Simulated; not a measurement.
# Ca2Li2Se2, a composed functional: a self-consistent calculation at fixed positions

Program: an electronic-structure code (development build), plane waves with its own PAW datasets. The cell is a known structure type with other elements put in, at an estimated volume. It was generated, and needn't be a real material.

## Input

Lengths are in Å, energies in eV and positions fractional. Keys for the starting density, mixing and convergence are left out.

```yaml
crystal:
  lattice:
    - [3.83753, 0.0, 0.0]
    - [0.0, 3.83753, 0.0]
    - [0.0, 0.0, 8.428238]
  atoms:
    - { symbol: Ca, position: [0.0, 0.5, 0.16] }
    - { symbol: Ca, position: [0.5, 0.0, 0.84] }
    - { symbol: Li, position: [0.0, 0.0, 0.0] }
    - { symbol: Li, position: [0.5, 0.5, 0.0] }
    - { symbol: Se, position: [0.0, 0.5, 0.675] }
    - { symbol: Se, position: [0.5, 0.0, 0.325] }
kpoints:
  mp_grid: { grid: [3, 3, 1], shift: [0, 0, 0] }
magnetization:
  spin_polarized: false
scf:
  occupations: { method: fermi_dirac, width: 0.0294 }
hamiltonian:
  pseudopotentials: { kind: paw }
  xc: { preset: r2scan0, exx: 0.353 }
basis:
  ecutwfc: 500
```

## Result

The hybrid ran on the mesh above. Its free energy and density were then corrected to a 5×5×2 mesh, by adding the change that an r2SCAN run showed between the two meshes.

- Free energy: -15004.7177 eV per cell, -2500.7863 eV per atom (its zero depends on the PAW datasets)
- Valence electrons: 58
- k-points at the start of the run: 3
- Spin: not polarised

Electrons near each atom are the smooth valence density's integral over a sphere (radii in Å: Ca 1.40, Li 1.40, Se 1.40). The spheres may overlap, only waves up to 11 Å⁻¹ are summed, and the values aren't ionic charges.

| Atom | Electrons |
|---|---|
| Ca 1 | 8.59 |
| Ca 2 | 8.59 |
| Li 3 | 3.16 |
| Li 4 | 3.16 |
| Se 5 | 14.88 |
| Se 6 | 14.88 |

Long-wave Fourier components of the smooth valence density, as its integral over the cell times exp(-iG·r), in electrons:

| h k l | d, Å | Re | Im |
|---|---|---|---|
| 0 0 1 | 8.428 | 1.27 | 0.00 |
| 0 0 2 | 4.214 | -17.0 | 0.00 |
| 0 1 1 | 3.493 | 0.00 | -10.9 |
| 0 1 -1 | 3.493 | 0.00 | 10.9 |
| 1 0 1 | 3.493 | 0.00 | 10.9 |
| 1 0 -1 | 3.493 | 0.00 | -10.9 |
| 0 1 2 | 2.837 | 0.00 | 26.4 |
| 0 1 -2 | 2.837 | 0.00 | -26.4 |
| 1 0 2 | 2.837 | 0.00 | -26.4 |
| 1 0 -2 | 2.837 | 0.00 | 26.4 |
| 0 0 3 | 2.809 | 13.7 | 0.00 |
| 1 1 0 | 2.713 | -27.0 | 0.00 |
| 1 -1 0 | 2.713 | -27.0 | 0.00 |
| 1 1 1 | 2.583 | 6.67 | 0.00 |

This state isn't known to be the ground state.
